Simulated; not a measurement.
# Nb4Sb8Ni4, PBE: a self-consistent calculation at fixed positions

Program: an electronic-structure code (development build), plane waves with its own PAW datasets. The cell is a known structure type with other elements put in, then strained and with its atoms displaced. It was generated, and needn't be a real material.

## Input

Lengths are in Å, energies in eV and positions fractional. Keys for the starting density, mixing and convergence are left out.

```yaml
crystal:
  lattice:
    - [5.743809, -9.2e-05, -0.000456]
    - [-5.7e-05, 3.592569, -0.003553]
    - [-0.001014, -0.012648, 12.76015]
  atoms:
    - { symbol: Nb, position: [0.006783, 0.221351, 0.169986] }
    - { symbol: Nb, position: [0.473124, 0.740931, 0.67251] }
    - { symbol: Nb, position: [0.517403, 0.226828, 0.336392] }
    - { symbol: Nb, position: [0.996203, 0.775969, 0.821727] }
    - { symbol: Sb, position: [0.141444, 0.265625, 0.692828] }
    - { symbol: Sb, position: [0.357118, 0.748521, 0.190227] }
    - { symbol: Sb, position: [0.632832, 0.276963, 0.816098] }
    - { symbol: Sb, position: [0.855605, 0.755805, 0.307472] }
    - { symbol: Ni, position: [0.002315, 0.271777, 0.411966] }
    - { symbol: Ni, position: [0.47199, 0.784529, 0.917245] }
    - { symbol: Ni, position: [0.524388, 0.202705, 0.093764] }
    - { symbol: Ni, position: [0.966381, 0.793537, 0.583217] }
    - { symbol: Sb, position: [0.220888, 0.253162, 0.959203] }
    - { symbol: Sb, position: [0.304609, 0.70919, 0.456166] }
    - { symbol: Sb, position: [0.702377, 0.264401, 0.543079] }
    - { symbol: Sb, position: [0.812135, 0.746445, 0.028377] }
kpoints:
  mp_grid: { grid: [3, 5, 2], shift: [0.0, 0.0, 0.5] }
magnetization:
  spin_polarized: false
scf:
  occupations: { method: fermi_dirac }
  lower_state_search: "off"
hamiltonian:
  pseudopotentials: { kind: paw }
  xc: pbe
basis:
  ecutwfc: 420
```

## Result

- Free energy: -93442.3138 eV per cell, -5840.1446 eV per atom (its zero depends on the PAW datasets)
- Energy extrapolated to zero smearing: -93442.2225 eV per cell
- Valence electrons: 244
- k-points at the start of the run: 15
- Spin: not polarised

Electrons near each atom are the smooth valence density's integral over a sphere (radii in Å: Nb 1.40, Sb 1.40, Ni 1.38). The spheres may overlap, only waves up to 11 Å⁻¹ are summed, and the values aren't ionic charges.

| Atom | Electrons |
|---|---|
| Nb 1 | 11.68 |
| Nb 2 | 11.70 |
| Nb 3 | 11.75 |
| Nb 4 | 11.72 |
| Sb 5 | 13.73 |
| Sb 6 | 13.63 |
| Sb 7 | 13.60 |
| Sb 8 | 13.69 |
| Ni 9 | 18.21 |
| Ni 10 | 18.41 |
| Ni 11 | 18.21 |
| Ni 12 | 18.15 |
| Sb 13 | 13.57 |
| Sb 14 | 13.51 |
| Sb 15 | 13.58 |
| Sb 16 | 13.47 |

Long-wave Fourier components of the smooth valence density, as its integral over the cell times exp(-iG·r), in electrons:

| h k l | d, Å | Re | Im |
|---|---|---|---|
| 0 0 1 | 12.760 | 0.15 | -0.03 |
| 0 0 2 | 6.380 | 14.6 | 2.13 |
| 1 0 0 | 5.744 | -1.21 | 1.09 |
| 1 0 -1 | 5.238 | -35.1 | -3.73 |
| 1 0 1 | 5.237 | -30.3 | -3.58 |
| 1 0 -2 | 4.269 | -2.25 | 3.62 |
| 1 0 2 | 4.268 | 0.40 | 1.52 |
| 0 0 3 | 4.253 | 0.06 | 0.51 |
| 0 1 0 | 3.593 | 6.69 | -0.11 |
| 0 1 -1 | 3.460 | 18.5 | 2.62 |
| 0 1 1 | 3.456 | -2.88 | -0.53 |
| 1 0 -3 | 3.418 | 6.85 | 1.41 |
| 1 0 3 | 3.418 | 1.94 | -1.30 |
| 0 0 4 | 3.190 | -21.0 | 3.65 |

This state isn't known to be the ground state.
